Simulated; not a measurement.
# Li2B2O4, a composed functional: a self-consistent calculation at fixed positions

Program: an electronic-structure code (development build), plane waves with its own PAW datasets. The cell is a slab in vacuum. It was generated, and needn't be a real material.

## Input

Lengths are in Å, energies in eV and positions fractional. Keys for the starting density, mixing and convergence are left out.

```yaml
crystal:
  lattice:
    - [4.423931, 0.0, 0.0]
    - [2.023201, 3.71389, 0.0]
    - [0.0, 0.0, 14.121631]
  atoms:
    - { symbol: Li, position: [0.300966, 0.385651, 0.10809] }
    - { symbol: Li, position: [0.964101, 0.034256, 0.17771] }
    - { symbol: B, position: [0.616658, 0.700237, 0.232987] }
    - { symbol: B, position: [0.66996, 0.684983, 0.045531] }
    - { symbol: O, position: [0.930729, 0.320382, 0.062636] }
    - { symbol: O, position: [0.34878, 0.704872, 0.019995] }
    - { symbol: O, position: [0.336261, 0.614355, 0.226993] }
    - { symbol: O, position: [0.645048, 0.88931, 0.143494] }
kpoints:
  mp_grid: { grid: [5, 5, 1], shift: [0.5, 0.0, 0.0] }
magnetization:
  spin_polarized: false
scf:
  occupations: { method: fermi_dirac }
  lower_state_search: "off"
hamiltonian:
  pseudopotentials: { kind: paw }
  xc: { exchange: r2scan, correlation: pbe }
basis:
  ecutwfc: 500
```

## Result

- Free energy: -2997.1586 eV per cell, -374.6448 eV per atom (its zero depends on the PAW datasets)
- Energy extrapolated to zero smearing: -2997.0747 eV per cell
- Valence electrons: 36
- k-points at the start of the run: 13
- Spin: not polarised

Electrons near each atom are the smooth valence density's integral over a sphere (radii in Å: Li 1.40, B 1.15, O 0.95). The spheres may overlap, only waves up to 11 Å⁻¹ are summed, and the values aren't ionic charges.

| Atom | Electrons |
|---|---|
| Li 1 | 3.76 |
| Li 2 | 3.63 |
| B 3 | 3.31 |
| B 4 | 4.08 |
| O 5 | 5.78 |
| O 6 | 5.68 |
| O 7 | 5.74 |
| O 8 | 5.85 |

Long-wave Fourier components of the smooth valence density, as its integral over the cell times exp(-iG·r), in electrons:

| h k l | d, Å | Re | Im |
|---|---|---|---|
| 0 0 1 | 14.122 | 22.5 | -21.5 |
| 0 0 2 | 7.061 | 1.49 | -19.1 |
| 0 0 3 | 4.707 | -2.73 | -5.62 |
| 1 0 0 | 3.885 | -4.62 | -1.65 |
| 1 0 1 | 3.746 | -1.68 | 3.24 |
| 1 0 -1 | 3.746 | -1.00 | -3.89 |
| 1 1 0 | 3.715 | 4.57 | -4.76 |
| 0 1 0 | 3.714 | -4.29 | 7.75 |
| 1 1 1 | 3.593 | 1.66 | -7.23 |
| 1 1 -1 | 3.593 | 1.99 | -3.22 |
| 0 1 1 | 3.592 | 2.65 | 4.67 |
| 0 1 -1 | 3.592 | -7.65 | 1.46 |
| 0 0 4 | 3.530 | 3.36 | -1.98 |
| 1 0 2 | 3.404 | 5.07 | 0.91 |

This state isn't known to be the ground state.
